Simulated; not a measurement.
# Te4ZrC2, r2SCAN: a self-consistent calculation at fixed positions

Program: an electronic-structure code (development build), plane waves with its own PAW datasets. The cell is a known structure type with other elements put in, at an estimated volume, with no exact symmetry. It was generated, and needn't be a real material.

## Input

Lengths are in Å, energies in eV and positions fractional. Keys for the starting density, mixing and convergence are left out.

```yaml
crystal:
  lattice:
    - [0.09252564, 6.02589834, -0.07682827]
    - [6.01291531, 0.09252564, -0.09339091]
    - [3.14757088, 3.1372414, -6.16221208]
  atoms:
    - { symbol: Te, position: [0.403268, 0.381454, 0.735058] }
    - { symbol: Te, position: [0.605418, 0.113271, 0.25935] }
    - { symbol: Te, position: [0.882702, 0.878004, 0.773387] }
    - { symbol: Te, position: [0.138871, 0.642174, 0.230128] }
    - { symbol: Zr, position: [0.973963, 0.979172, 0.031764] }
    - { symbol: C, position: [0.771, 0.254909, 0.485201] }
    - { symbol: C, position: [0.512881, 0.535241, 0.982849] }
kpoints:
  mp_grid: { grid: [4, 4, 3], shift: [0.5, 0.0, 0.5] }
magnetization:
  spin_polarized: false
scf:
  occupations: { method: fermi_dirac }
  lower_state_search: "off"
hamiltonian:
  pseudopotentials: { kind: paw }
  xc: r2scan
basis:
  ecutwfc: 500
```

## Result

- Free energy: -32668.4452 eV per cell, -4666.9207 eV per atom (its zero depends on the PAW datasets)
- Energy extrapolated to zero smearing: -32668.4296 eV per cell
- Valence electrons: 84
- k-points at the start of the run: 24
- Spin: not polarised

Electrons near each atom are the smooth valence density's integral over a sphere (radii in Å: Te 1.40, Zr 1.40, C 1.06). The spheres may overlap, only waves up to 11 Å⁻¹ are summed, and the values aren't ionic charges.

| Atom | Electrons |
|---|---|
| Te 1 | 13.98 |
| Te 2 | 14.12 |
| Te 3 | 14.12 |
| Te 4 | 14.21 |
| Zr 5 | 10.43 |
| C 6 | 3.06 |
| C 7 | 3.10 |

Long-wave Fourier components of the smooth valence density, as its integral over the cell times exp(-iG·r), in electrons:

| h k l | d, Å | Re | Im |
|---|---|---|---|
| 0 0 1 | 6.074 | 11.2 | -1.96 |
| 0 1 1 | 5.452 | 7.93 | 4.93 |
| 1 0 1 | 5.450 | 6.81 | -2.55 |
| 1 0 0 | 5.343 | 3.28 | 4.34 |
| 0 1 0 | 5.322 | 7.39 | 0.54 |
| 1 1 1 | 4.319 | 8.32 | 5.30 |
| 1 -1 0 | 4.191 | 7.79 | -1.87 |
| 1 1 2 | 3.588 | 9.55 | -43.2 |
| 1 -1 -1 | 3.456 | 10.5 | -40.4 |
| 1 1 0 | 3.455 | 14.5 | 42.2 |
| 1 -1 1 | 3.443 | 12.5 | 40.9 |
| 0 1 2 | 3.406 | 2.75 | 0.91 |
| 1 0 2 | 3.400 | 0.84 | 2.17 |
| 1 0 -1 | 3.322 | 8.92 | 0.14 |

This state isn't known to be the ground state.
